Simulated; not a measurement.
# Sb2Be2Na2, a composed functional: a self-consistent calculation at fixed positions

Program: an electronic-structure code (development build), plane waves with its own PAW datasets. The cell is strained, with displaced atoms. It was generated, and needn't be a real material.

## Input

Lengths are in Å, energies in eV and positions fractional. Keys for the starting density, mixing and convergence are left out.

```yaml
crystal:
  lattice:
    - [4.133194, 0.033956, 0.000145]
    - [-2.03719, 3.486121, -0.001201]
    - [0.000327, -0.002932, 9.56726]
  atoms:
    - { symbol: Sb, position: [0.336242, 0.727294, 0.244699] }
    - { symbol: Sb, position: [0.636885, 0.301045, 0.754268] }
    - { symbol: Be, position: [0.313827, 0.626204, 0.749555] }
    - { symbol: Be, position: [0.671507, 0.368957, 0.236005] }
    - { symbol: Na, position: [0.01712, 0.023825, 0.00904] }
    - { symbol: Na, position: [0.987814, 0.980515, 0.494372] }
kpoints:
  mp_grid: { grid: [5, 5, 2], shift: [0.0, 0.5, 0.0] }
magnetization:
  spin_polarized: false
scf:
  occupations: { method: fermi_dirac }
  lower_state_search: "off"
hamiltonian:
  pseudopotentials: { kind: paw }
  xc: { exchange: { pbe: 0.31, slater: 0.69 }, correlation: lyp }
basis:
  ecutwfc: 420
```

## Result

- Free energy: -15782.7566 eV per cell, -2630.4594 eV per atom (its zero depends on the PAW datasets)
- Energy extrapolated to zero smearing: -15782.7554 eV per cell
- Valence electrons: 52
- k-points at the start of the run: 26
- Spin: not polarised

Electrons near each atom are the smooth valence density's integral over a sphere (radii in Å: Sb 1.40, Be 1.31, Na 1.40). The spheres may overlap, only waves up to 11 Å⁻¹ are summed, and the values aren't ionic charges.

| Atom | Electrons |
|---|---|
| Sb 1 | 13.37 |
| Sb 2 | 13.35 |
| Be 3 | 1.92 |
| Be 4 | 1.94 |
| Na 5 | 8.25 |
| Na 6 | 8.22 |

Long-wave Fourier components of the smooth valence density, as the integral over the cell of the density times exp(-iG·r), in electrons:

| h k l | d, Å | Re | Im |
|---|---|---|---|
| 0 0 1 | 9.567 | 1.00 | -0.76 |
| 0 0 2 | 4.784 | -11.0 | -0.71 |
| 1 0 0 | 3.586 | 1.44 | -1.27 |
| 1 -1 0 | 3.534 | 0.49 | -2.34 |
| 0 1 0 | 3.503 | 8.29 | 0.21 |
| 1 0 -1 | 3.358 | 14.1 | 0.61 |
| 1 0 1 | 3.357 | -14.9 | -3.21 |
| 1 -1 1 | 3.315 | 12.7 | 2.39 |
| 1 -1 -1 | 3.315 | -13.5 | -1.32 |
| 0 1 -1 | 3.290 | -17.8 | 0.47 |
| 0 1 1 | 3.289 | 17.4 | -4.15 |
| 0 0 3 | 3.189 | -1.91 | -1.91 |
| 1 0 -2 | 2.869 | 24.2 | 0.92 |
| 1 0 2 | 2.869 | 22.4 | 0.43 |

This state isn't known to be the ground state.
